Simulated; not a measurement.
# Sb2BaGa2, a composed functional: a self-consistent calculation at fixed positions

Program: an electronic-structure code (development build), plane waves with its own PAW datasets. The cell is a known structure type with other elements put in, at an estimated volume. It was generated, and needn't be a real material.

## Input

Lengths are in Å, energies in eV and positions fractional. Keys for the starting density, mixing and convergence are left out.

```yaml
crystal:
  lattice:
    - [0.0, 4.578303, 0.0]
    - [4.578303, 0.0, 0.0]
    - [2.289151, 2.289151, -7.358705]
  atoms:
    - { symbol: Sb, position: [0.36237, 0.36237, 0.27526] }
    - { symbol: Sb, position: [0.63763, 0.63763, 0.72474] }
    - { symbol: Ba, position: [0.0, 0.0, 0.0] }
    - { symbol: Ga, position: [0.75, 0.25, 0.5] }
    - { symbol: Ga, position: [0.25, 0.75, 0.5] }
kpoints:
  mp_grid: { grid: [3, 3, 1], shift: [0, 0, 0] }
magnetization:
  spin_polarized: false
scf:
  occupations: { method: methfessel_paxton, width: 0.0334 }
hamiltonian:
  pseudopotentials: { kind: paw }
  xc:
    exchange: pbe
    correlation: pbe
    exx: [{ coeff: 0.177, omega: 0.64 }, { coeff: 0.053 }]
basis:
  ecutwfc: 420
```

## Result

The hybrid ran on the mesh above. Its free energy and density were then corrected to a 4×4×3 mesh, by adding the change that a PBE run showed between the two meshes.

- Free energy: -26495.5194 eV per cell, -5299.1039 eV per atom (its zero depends on the PAW datasets)
- Valence electrons: 66
- k-points at the start of the run: 4
- Spin: not polarised

Electrons near each atom are the smooth valence density's integral over a sphere (radii in Å: Sb 1.40, Ba 1.40, Ga 1.40). The spheres may overlap, only waves up to 11 Å⁻¹ are summed, and the values aren't ionic charges.

| Atom | Electrons |
|---|---|
| Sb 1 | 13.14 |
| Sb 2 | 13.14 |
| Ba 3 | 7.30 |
| Ga 4 | 11.88 |
| Ga 5 | 11.88 |

Long-wave Fourier components of the smooth valence density, as its integral over the cell times exp(-iG·r), in electrons:

| h k l | d, Å | Re | Im |
|---|---|---|---|
| 0 0 1 | 7.359 | -20.4 | 0.00 |
| 0 1 0 | 4.372 | -9.25 | 0.00 |
| 1 0 0 | 4.372 | -9.25 | 0.00 |
| 0 1 1 | 4.372 | -9.25 | 0.00 |
| 1 0 1 | 4.372 | -9.25 | 0.00 |
| 0 0 2 | 3.679 | 4.93 | 0.00 |
| 0 1 -1 | 3.347 | 20.6 | 0.00 |
| 1 0 -1 | 3.347 | 20.6 | 0.00 |
| 0 1 2 | 3.347 | 20.6 | 0.00 |
| 1 0 2 | 3.347 | 20.6 | 0.00 |
| 1 1 1 | 3.237 | 3.81 | 0.00 |
| 1 -1 0 | 3.237 | 3.80 | 0.00 |
| 1 1 0 | 2.963 | 18.6 | 0.00 |
| 1 -1 1 | 2.963 | 18.6 | 0.00 |

This state isn't known to be the ground state.
